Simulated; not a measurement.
# S2CrK, PBEsol with spin-orbit coupling: a self-consistent calculation at fixed positions

Program: an electronic-structure code (development build), plane waves with its own PAW datasets. The cell is a known structure type with other elements put in, then strained and with its atoms displaced. It was generated, and needn't be a real material.

## Input

Lengths are in Å, energies in eV and positions fractional. Keys for the starting density, mixing and convergence are left out.

```yaml
crystal:
  lattice:
    - [-0.003832, 3.689237, -0.017307]
    - [3.289175, -1.847938, 0.051025]
    - [-1.191233, 1.87938, -7.277445]
  atoms:
    - { symbol: S, position: [0.765292, 0.727579, 0.186183] }
    - { symbol: S, position: [0.2162, 0.244172, 0.81491] }
    - { symbol: Cr, position: [0.50207, 0.004455, 0.9993], spin: 3, spin_axis: [-0.15653, 0.24696, -0.9563] }
    - { symbol: K, position: [0.007496, 0.495975, 0.500469] }
kpoints:
  mp_grid: { grid: [6, 6, 3], shift: [0.0, 0.0, 0.5] }
magnetization:
  noncollinear: true
  spin_orbit: true
scf:
  occupations: { method: fermi_dirac }
hamiltonian:
  pseudopotentials: { kind: paw_fr }
  xc: pbesol
basis:
  ecutwfc: 420
```

## Result

- Free energy: -6638.6097 eV per cell, -1659.6524 eV per atom (its zero depends on the PAW datasets)
- Energy extrapolated to zero smearing: -6638.6091 eV per cell
- Valence electrons: 35
- k-points at the start of the run: 108
- Spin: spinor wavefunctions
- Total spin moment of the cell: about (-0.5, 0.7, -2.9) μB

Electrons near each atom are the smooth valence density's integral over a sphere (radii in Å: S 1.32, Cr 1.40, K 1.40). The spheres may overlap, only waves up to 11 Å⁻¹ are summed, and the values aren't ionic charges. The spin moments are the program's own, under a smooth weight round each atom that overlaps its neighbours', so an atom can show some of a neighbour's spin and they needn't add up to the total.

| Atom | Electrons | Spin moment (x, y, z), μB |
|---|---|---|
| S 1 | 5.28 | 0.01, -0.01, 0.05 |
| S 2 | 5.29 | 0.01, -0.01, 0.04 |
| Cr 3 | 13.02 | -0.43, 0.68, -2.65 |
| K 4 | 7.87 | 0.00, 0.00, 0.00 |

Long-wave Fourier components of the smooth valence density, as its integral over the cell times exp(-iG·r), in electrons:

| h k l | d, Å | Re | Im |
|---|---|---|---|
| 0 0 1 | 7.253 | 9.15 | 0.06 |
| 0 0 2 | 3.626 | 11.3 | 0.09 |
| 0 1 0 | 3.237 | 4.06 | -0.43 |
| 1 -1 1 | 3.195 | -3.19 | -0.63 |
| 1 0 0 | 3.182 | -3.44 | -0.08 |
| 0 1 -1 | 3.169 | 9.50 | -0.68 |
| 1 0 1 | 3.079 | -9.28 | 0.64 |
| 1 -1 0 | 3.070 | -9.21 | 0.06 |
| 1 -1 2 | 2.796 | -17.4 | 0.30 |
| 0 1 1 | 2.781 | 17.6 | 0.24 |
| 1 0 -1 | 2.773 | -17.3 | 0.12 |
| 0 1 -2 | 2.656 | 1.31 | -0.74 |
| 1 0 2 | 2.580 | -1.76 | -0.07 |
| 1 -1 -1 | 2.563 | -1.92 | -0.45 |

This state isn't known to be the ground state.
